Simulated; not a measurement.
# Se8Al4Li4, r2SCAN: a self-consistent calculation at fixed positions

Program: an electronic-structure code (development build), plane waves with its own PAW datasets. The cell is a slab in vacuum. It was generated, and needn't be a real material.

## Input

Lengths are in Å, energies in eV and positions fractional. Keys for the starting density, mixing and convergence are left out.

```yaml
crystal:
  lattice:
    - [8.409755, 0.0, 0.0]
    - [0.010037, 6.63657, 0.0]
    - [0.0, 0.0, 21.79290145]
  atoms:
    - { symbol: Se, position: [0.112821, 0.636005, 0.60094828] }
    - { symbol: Se, position: [0.880534, 0.129905, 0.55849936] }
    - { symbol: Se, position: [0.62181, 0.141204, 0.39918871] }
    - { symbol: Se, position: [0.388556, 0.628982, 0.43826486] }
    - { symbol: Se, position: [0.149138, 0.111363, 0.39256314] }
    - { symbol: Se, position: [0.863887, 0.607326, 0.44749148] }
    - { symbol: Se, position: [0.644226, 0.596765, 0.60996474] }
    - { symbol: Se, position: [0.340444, 0.110985, 0.54763485] }
    - { symbol: Al, position: [0.140607, 0.008657, 0.60442911] }
    - { symbol: Al, position: [0.872999, 0.515375, 0.54857504] }
    - { symbol: Al, position: [0.59931, 0.484044, 0.40272399] }
    - { symbol: Al, position: [0.378813, 0.987543, 0.44301175] }
    - { symbol: Li, position: [0.615433, 0.011152, 0.60499067] }
    - { symbol: Li, position: [0.381688, 0.505709, 0.55030142] }
    - { symbol: Li, position: [0.109797, 0.49834, 0.39003526] }
    - { symbol: Li, position: [0.877603, 0.014675, 0.44795179] }
kpoints:
  mp_grid: { grid: [2, 3, 1], shift: [0.0, 0.0, 0.0] }
magnetization:
  spin_polarized: false
scf:
  occupations: { method: fermi_dirac, width: 0.1098 }
  lower_state_search: "off"
hamiltonian:
  pseudopotentials: { kind: paw }
  xc: r2scan
efield:
  axis: 3
  dipole_correction: true
basis:
  ecutwfc: 500
```

## Result

- Free energy: -46820.9584 eV per cell, -2926.3099 eV per atom (its zero depends on the PAW datasets)
- Energy extrapolated to zero smearing: -46820.9300 eV per cell
- Valence electrons: 152
- k-points at the start of the run: 4
- Spin: not polarised

Electrons near each atom are the smooth valence density's integral over a sphere (radii in Å: Se 1.40, Al 1.40, Li 1.40). The spheres may overlap, only waves up to 11 Å⁻¹ are summed, and the values aren't ionic charges.

| Atom | Electrons |
|---|---|
| Se 1 | 15.06 |
| Se 2 | 15.08 |
| Se 3 | 15.16 |
| Se 4 | 15.29 |
| Se 5 | 15.09 |
| Se 6 | 15.18 |
| Se 7 | 15.05 |
| Se 8 | 15.26 |
| Al 9 | 2.04 |
| Al 10 | 2.17 |
| Al 11 | 2.23 |
| Al 12 | 2.15 |
| Li 13 | 2.45 |
| Li 14 | 2.64 |
| Li 15 | 2.53 |
| Li 16 | 2.67 |

Long-wave Fourier components of the smooth valence density, as its integral over the cell times exp(-iG·r), in electrons:

| h k l | d, Å | Re | Im |
|---|---|---|---|
| 0 0 1 | 21.793 | -130 | -0.65 |
| 0 0 2 | 10.896 | 74.6 | 1.27 |
| 1 0 0 | 8.410 | 1.15 | -0.59 |
| 1 0 1 | 7.846 | -4.80 | 4.16 |
| 1 0 -1 | 7.846 | 2.50 | -2.90 |
| 0 0 3 | 7.264 | -8.44 | -1.64 |
| 1 0 2 | 6.657 | 5.41 | -7.17 |
| 1 0 -2 | 6.657 | -3.19 | 5.70 |
| 0 1 0 | 6.637 | -1.48 | -2.03 |
| 0 1 1 | 6.349 | -10.3 | -7.61 |
| 0 1 -1 | 6.349 | 12.2 | 11.4 |
| 0 1 2 | 5.668 | 13.9 | 9.47 |
| 0 1 -2 | 5.668 | -13.1 | -12.4 |
| 1 0 3 | 5.497 | -1.74 | 8.90 |

This state isn't known to be the ground state.
